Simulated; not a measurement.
# Ru2ZrO6Ag3, r2SCAN: a self-consistent calculation at fixed positions

Program: an electronic-structure code (development build), plane waves with its own PAW datasets. The cell is a known structure type with other elements put in, then strained and with its atoms displaced. It was generated, and needn't be a real material.

## Input

Lengths are in Å, energies in eV and positions fractional. Keys for the starting density, mixing and convergence are left out.

```yaml
crystal:
  lattice:
    - [2.563163, 4.507404, 0.021612]
    - [2.650046, -4.557654, -0.033646]
    - [1.778054, -0.055422, -6.245352]
  atoms:
    - { symbol: Ru, position: [0.342212, 0.675938, 0.997647] }
    - { symbol: Ru, position: [0.682439, 0.347428, 0.993089] }
    - { symbol: Zr, position: [0.991113, 0.998276, 0.001481] }
    - { symbol: O, position: [0.38908, 0.379368, 0.839641] }
    - { symbol: O, position: [0.630441, 0.617472, 0.145543] }
    - { symbol: O, position: [0.72233, 0.077525, 0.830596] }
    - { symbol: O, position: [0.926882, 0.287442, 0.159383] }
    - { symbol: O, position: [0.284897, 0.936438, 0.155839] }
    - { symbol: O, position: [0.070472, 0.734844, 0.830441] }
    - { symbol: Ag, position: [0.812247, 0.16359, 0.510031] }
    - { symbol: Ag, position: [0.170499, 0.809193, 0.497233] }
    - { symbol: Ag, position: [0.499517, 0.496895, 0.502048] }
kpoints:
  mp_grid: { grid: [4, 4, 3], shift: [0.5, 0.5, 0.0] }
magnetization:
  spin_polarized: false
scf:
  occupations: { method: fermi_dirac }
  lower_state_search: "off"
hamiltonian:
  pseudopotentials: { kind: paw }
  xc: r2scan
basis:
  ecutwfc: 500
```

## Result

- Free energy: -42197.4219 eV per cell, -3516.4518 eV per atom (its zero depends on the PAW datasets)
- Energy extrapolated to zero smearing: -42197.3270 eV per cell
- Valence electrons: 137
- k-points at the start of the run: 24
- Spin: not polarised

Electrons near each atom are the smooth valence density's integral over a sphere (radii in Å: Ru 1.40, Zr 1.40, O 0.95, Ag 1.40). The spheres may overlap, only waves up to 11 Å⁻¹ are summed, and the values aren't ionic charges.

| Atom | Electrons |
|---|---|
| Ru 1 | 15.85 |
| Ru 2 | 16.15 |
| Zr 3 | 10.94 |
| O 4 | 5.85 |
| O 5 | 5.92 |
| O 6 | 5.87 |
| O 7 | 5.85 |
| O 8 | 5.84 |
| O 9 | 5.84 |
| Ag 10 | 18.18 |
| Ag 11 | 18.14 |
| Ag 12 | 18.08 |

Long-wave Fourier components of the smooth valence density, as its integral over the cell times exp(-iG·r), in electrons:

| h k l | d, Å | Re | Im |
|---|---|---|---|
| 0 0 1 | 6.241 | 4.61 | 2.46 |
| 1 -1 0 | 4.532 | -9.92 | -0.59 |
| 0 1 0 | 4.413 | -6.29 | 1.53 |
| 1 0 0 | 4.357 | -6.08 | 2.60 |
| 0 1 1 | 4.119 | -0.77 | 0.32 |
| 1 0 1 | 4.044 | -2.47 | 0.45 |
| 1 -1 -1 | 3.688 | -0.55 | -0.55 |
| 1 -1 1 | 3.646 | -1.63 | -0.79 |
| 0 1 -1 | 3.243 | -4.67 | -0.19 |
| 1 0 -1 | 3.235 | -1.76 | 1.34 |
| 0 0 2 | 3.120 | 53.3 | -1.39 |
| 0 1 2 | 2.912 | -6.05 | 1.39 |
| 1 0 2 | 2.875 | -3.07 | 0.60 |
| 1 -2 0 | 2.605 | -30.2 | 3.45 |

This state isn't known to be the ground state.
